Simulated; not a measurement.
# Bi2Fe2Te2, PBE: a self-consistent calculation at fixed positions

Program: an electronic-structure code (development build), plane waves with its own PAW datasets. The cell is a known structure type with other elements put in, then strained and with its atoms displaced. It was generated, and needn't be a real material.

## Input

Lengths are in Å, energies in eV and positions fractional. Keys for the starting density, mixing and convergence are left out.

```yaml
crystal:
  lattice:
    - [4.210959, 0.014964, 0.079419]
    - [0.014964, 4.092596, -0.071523]
    - [0.168038, -0.151331, 8.58897]
  atoms:
    - { symbol: Bi, position: [0.972925, 0.951174, 0.998651] }
    - { symbol: Bi, position: [0.488497, 0.571982, 0.989769] }
    - { symbol: Fe, position: [0.04272, 0.544887, 0.289078] }
    - { symbol: Fe, position: [0.45973, 0.061927, 0.71679] }
    - { symbol: Te, position: [0.972183, 0.399006, 0.664958] }
    - { symbol: Te, position: [0.394277, 0.977693, 0.370217] }
kpoints:
  mp_grid: { grid: [4, 5, 2], shift: [0.5, 0.0, 0.5] }
magnetization:
  spin_polarized: false
scf:
  occupations: { method: fermi_dirac }
  lower_state_search: "off"
hamiltonian:
  pseudopotentials: { kind: paw }
  xc: pbe
basis:
  ecutwfc: 420
```

## Result

- Free energy: -47708.0816 eV per cell, -7951.3469 eV per atom (its zero depends on the PAW datasets)
- Energy extrapolated to zero smearing: -47707.9099 eV per cell
- Valence electrons: 94
- k-points at the start of the run: 20
- Spin: not polarised

Electrons near each atom are the smooth valence density's integral over a sphere (radii in Å: Bi 1.40, Fe 1.40, Te 1.40). The spheres may overlap, only waves up to 11 Å⁻¹ are summed, and the values aren't ionic charges.

| Atom | Electrons |
|---|---|
| Bi 1 | 13.09 |
| Bi 2 | 13.08 |
| Fe 3 | 15.32 |
| Fe 4 | 15.39 |
| Te 5 | 14.07 |
| Te 6 | 14.05 |

Long-wave Fourier components of the smooth valence density, as its integral over the cell times exp(-iG·r), in electrons:

| h k l | d, Å | Re | Im |
|---|---|---|---|
| 0 0 1 | 8.580 | 2.70 | 3.08 |
| 0 0 2 | 4.290 | -9.37 | 3.88 |
| 1 0 0 | 4.208 | 2.15 | -11.2 |
| 0 1 0 | 4.091 | 2.24 | 0.95 |
| 1 0 1 | 3.837 | -7.01 | -2.60 |
| 0 1 -1 | 3.744 | -16.7 | 2.26 |
| 1 0 -1 | 3.722 | 6.69 | 14.9 |
| 0 1 1 | 3.643 | 12.7 | 16.6 |
| 1 0 2 | 3.064 | 4.04 | -1.03 |
| 0 1 -2 | 3.014 | 13.6 | 3.95 |
| 1 0 -2 | 2.948 | -11.0 | 12.2 |
| 1 1 0 | 2.945 | -19.4 | -4.89 |
| 1 -1 0 | 2.921 | -22.1 | -4.67 |
| 0 1 2 | 2.910 | -6.26 | 14.7 |

This state isn't known to be the ground state.
